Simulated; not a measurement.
# Ag2La2Sb3, r2SCAN: a self-consistent calculation at fixed positions

Program: an electronic-structure code (development build), plane waves with its own PAW datasets. The cell is a crystal's, with a point defect. It was generated, and needn't be a real material.

## Input

Lengths are in Å, energies in eV and positions fractional. Keys for the starting density, mixing and convergence are left out.

```yaml
crystal:
  lattice:
    - [4.330418, -0.011414, -0.003929]
    - [-0.011414, 4.31519, -0.009284]
    - [-0.009724, -0.022974, 10.729317]
  atoms:
    - { symbol: Ag, position: [0.778071, 0.240553, 0.013022] }
    - { symbol: Ag, position: [0.224019, 0.764286, 0.999947] }
    - { symbol: La, position: [0.250621, 0.246178, 0.763998] }
    - { symbol: La, position: [0.724232, 0.739071, 0.230991] }
    - { symbol: Sb, position: [0.7449, 0.7388, 0.685436] }
    - { symbol: Sb, position: [0.752193, 0.22886, 0.489898] }
    - { symbol: Sb, position: [0.259435, 0.763743, 0.501834] }
kpoints:
  mp_grid: { grid: [4, 4, 2], shift: [0.0, 0.0, 0.5] }
magnetization:
  spin_polarized: false
scf:
  occupations: { method: fermi_dirac, width: 0.0568 }
  lower_state_search: "off"
hamiltonian:
  pseudopotentials: { kind: paw }
  xc: r2scan
basis:
  ecutwfc: 500
```

## Result

- Free energy: -47235.1481 eV per cell, -6747.8783 eV per atom (its zero depends on the PAW datasets)
- Energy extrapolated to zero smearing: -47235.1170 eV per cell
- Valence electrons: 105
- k-points at the start of the run: 16
- Spin: not polarised

Electrons near each atom are the smooth valence density's integral over a sphere (radii in Å: Ag 1.40, La 1.40, Sb 1.40). The spheres may overlap, only waves up to 11 Å⁻¹ are summed, and the values aren't ionic charges.

| Atom | Electrons |
|---|---|
| Ag 1 | 18.03 |
| Ag 2 | 18.02 |
| La 3 | 8.24 |
| La 4 | 8.10 |
| Sb 5 | 13.32 |
| Sb 6 | 13.17 |
| Sb 7 | 13.19 |

Long-wave Fourier components of the smooth valence density, as its integral over the cell times exp(-iG·r), in electrons:

| h k l | d, Å | Re | Im |
|---|---|---|---|
| 0 0 1 | 10.729 | 4.61 | 11.0 |
| 0 0 2 | 5.365 | 34.2 | -10.9 |
| 1 0 0 | 4.330 | 3.30 | 11.2 |
| 0 1 0 | 4.315 | 3.69 | 11.2 |
| 1 0 -1 | 4.018 | 1.95 | -4.53 |
| 1 0 1 | 4.013 | 9.17 | -3.83 |
| 0 1 -1 | 4.009 | 0.55 | -3.78 |
| 0 1 1 | 3.998 | -0.31 | -4.43 |
| 0 0 3 | 3.576 | 14.4 | -9.14 |
| 1 0 -2 | 3.373 | -4.51 | -6.89 |
| 0 1 -2 | 3.369 | -3.24 | -6.92 |
| 1 0 2 | 3.367 | 14.7 | -6.87 |
| 0 1 2 | 3.355 | 12.8 | -5.71 |
| 1 -1 0 | 3.065 | -25.6 | 0.80 |

This state isn't known to be the ground state.
